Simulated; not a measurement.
# Os2As4, r2SCAN with spin-orbit coupling: a self-consistent calculation at fixed positions

Program: an electronic-structure code (development build), plane waves with its own PAW datasets. The cell matches entry 9009917 of the Crystallography Open Database, at 1.027 times its volume per atom.

## Input

Lengths are in Å, energies in eV and positions fractional. Keys for the starting density, mixing and convergence are left out.

```yaml
crystal:
  lattice:
    - [5.460226, 0.0, 0.0]
    - [0.0, 6.245736, 0.0]
    - [0.0, 0.0, 3.039827]
  atoms:
    - { symbol: Os, position: [0.0, 0.0, 0.0], spin: 2, spin_axis: [0.0, 0.0, 1.0] }
    - { symbol: Os, position: [0.5, 0.5, 0.5], spin: 2, spin_axis: [0.0, 0.0, 1.0] }
    - { symbol: As, position: [0.1701, 0.3671, 0.0] }
    - { symbol: As, position: [0.8299, 0.6329, 0.0] }
    - { symbol: As, position: [0.6701, 0.1329, 0.5] }
    - { symbol: As, position: [0.3299, 0.8671, 0.5] }
kpoints:
  mp_grid: { grid: [4, 3, 6], shift: [0.5, 0.0, 0.0] }
magnetization:
  noncollinear: true
  spin_orbit: true
scf:
  occupations: { method: cold, width: 0.0901 }
hamiltonian:
  pseudopotentials: { kind: paw_fr }
  xc: r2scan
basis:
  ecutwfc: 500
```

## Result

- Free energy: -42193.8520 eV per cell, -7032.3087 eV per atom (its zero depends on the PAW datasets)
- Energy extrapolated to zero smearing: -42193.8520 eV per cell
- Valence electrons: 92
- k-points at the start of the run: 16
- Spin: spinor wavefunctions, with every site's spin moment under 0.01 μB

Electrons near each atom are the smooth valence density's integral over a sphere (radii in Å: Os 1.40, As 1.40). The spheres may overlap, only waves up to 11 Å⁻¹ are summed, and the values aren't ionic charges.

| Atom | Electrons |
|---|---|
| Os 1 | 15.09 |
| Os 2 | 15.09 |
| As 3 | 14.35 |
| As 4 | 14.35 |
| As 5 | 14.35 |
| As 6 | 14.35 |

Long-wave Fourier components of the smooth valence density, as its integral over the cell times exp(-iG·r), in electrons:

| h k l | d, Å | Re | Im |
|---|---|---|---|
| 1 1 0 | 4.111 | 8.09 | 0.00 |
| 1 -1 0 | 4.111 | 8.09 | 0.00 |
| 0 2 0 | 3.123 | 14.7 | 0.00 |
| 0 1 1 | 2.733 | -8.77 | 0.00 |
| 0 1 -1 | 2.733 | -8.77 | 0.00 |
| 2 0 0 | 2.730 | -3.89 | 0.00 |
| 1 2 0 | 2.711 | 32.4 | 0.00 |
| 1 -2 0 | 2.711 | -32.4 | 0.00 |
| 1 0 1 | 2.656 | 33.8 | 0.00 |
| 1 0 -1 | 2.656 | 33.8 | 0.00 |
| 2 1 0 | 2.502 | -22.0 | 0.00 |
| 2 -1 0 | 2.502 | 22.0 | 0.00 |
| 1 1 1 | 2.444 | -22.4 | 0.00 |
| 1 1 -1 | 2.444 | -22.4 | 0.00 |

This state isn't known to be the ground state.
